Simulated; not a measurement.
# FeO3Sr, PBEsol with spin-orbit coupling: a self-consistent calculation at fixed positions

Program: an electronic-structure code (development build), plane waves with its own PAW datasets. The cell is a known structure type with other elements put in, then strained and with its atoms displaced. It was generated, and needn't be a real material.

## Input

Lengths are in Å, energies in eV and positions fractional. Keys for the starting density, mixing and convergence are left out.

```yaml
crystal:
  lattice:
    - [3.927782, 0.00889, 0.002603]
    - [0.036311, 3.920993, 0.000696]
    - [0.030085, 0.027925, 3.920372]
  atoms:
    - { symbol: Fe, position: [0.486715, 0.486944, 0.485988], spin: 4, spin_axis: [0.70174, -0.70738, 0.08472] }
    - { symbol: O, position: [0.986306, 0.508717, 0.521305] }
    - { symbol: O, position: [0.510482, 0.991417, 0.491081] }
    - { symbol: O, position: [0.491477, 0.473344, 0.012334] }
    - { symbol: Sr, position: [0.987462, 0.016373, 0.055723] }
kpoints:
  mp_grid: { grid: [5, 5, 5], shift: [0.0, 0.5, 0.5] }
magnetization:
  noncollinear: true
  spin_orbit: true
scf:
  occupations: { method: fermi_dirac, width: 0.0114 }
hamiltonian:
  pseudopotentials: { kind: paw_fr }
  xc: pbesol
basis:
  ecutwfc: 420
```

## Result

- Free energy: -9626.7564 eV per cell, -1925.3513 eV per atom (its zero depends on the PAW datasets)
- Energy extrapolated to zero smearing: -9626.7560 eV per cell
- Valence electrons: 44
- k-points at the start of the run: 125
- Spin: spinor wavefunctions
- Total spin moment of the cell: about (3.6, -0.2, -0.1) μB

Electrons near each atom are the smooth valence density's integral over a sphere (radii in Å: Fe 1.40, O 0.95, Sr 1.40). The spheres may overlap, only waves up to 11 Å⁻¹ are summed, and the values aren't ionic charges. The spin moments are the program's own, under a smooth weight round each atom that overlaps its neighbours', so an atom can show some of a neighbour's spin and they needn't add up to the total.

| Atom | Electrons | Spin moment (x, y, z), μB |
|---|---|---|
| Fe 1 | 16.36 | 2.86, -0.19, -0.04 |
| O 2 | 5.60 | 0.39, -0.03, -0.01 |
| O 3 | 5.61 | 0.40, -0.03, -0.01 |
| O 4 | 5.62 | 0.46, -0.03, -0.01 |
| Sr 5 | 8.07 | 0.01, 0.00, 0.00 |

Long-wave Fourier components of the smooth valence density, as the integral over the cell of the density times exp(-iG·r), in electrons:

| h k l | d, Å | Re | Im |
|---|---|---|---|
| 1 0 0 | 3.927 | -11.7 | -0.07 |
| 0 1 0 | 3.921 | -11.6 | -1.97 |
| 0 0 1 | 3.920 | -12.0 | -3.23 |
| 1 1 0 | 2.791 | 10.4 | 2.52 |
| 1 0 1 | 2.786 | 10.4 | 0.98 |
| 0 1 1 | 2.782 | 10.0 | -1.67 |
| 1 0 -1 | 2.763 | 10.3 | -0.31 |
| 0 1 -1 | 2.762 | 10.6 | 0.26 |
| 1 -1 0 | 2.759 | 10.5 | 0.20 |
| 1 1 1 | 2.285 | 4.37 | -3.20 |
| 1 1 -1 | 2.262 | 3.87 | 1.62 |
| 1 -1 1 | 2.257 | 4.12 | -2.21 |
| 1 -1 -1 | 2.256 | 3.63 | 2.54 |
| 2 0 0 | 1.964 | 18.8 | 2.13 |

This state isn't known to be the ground state.
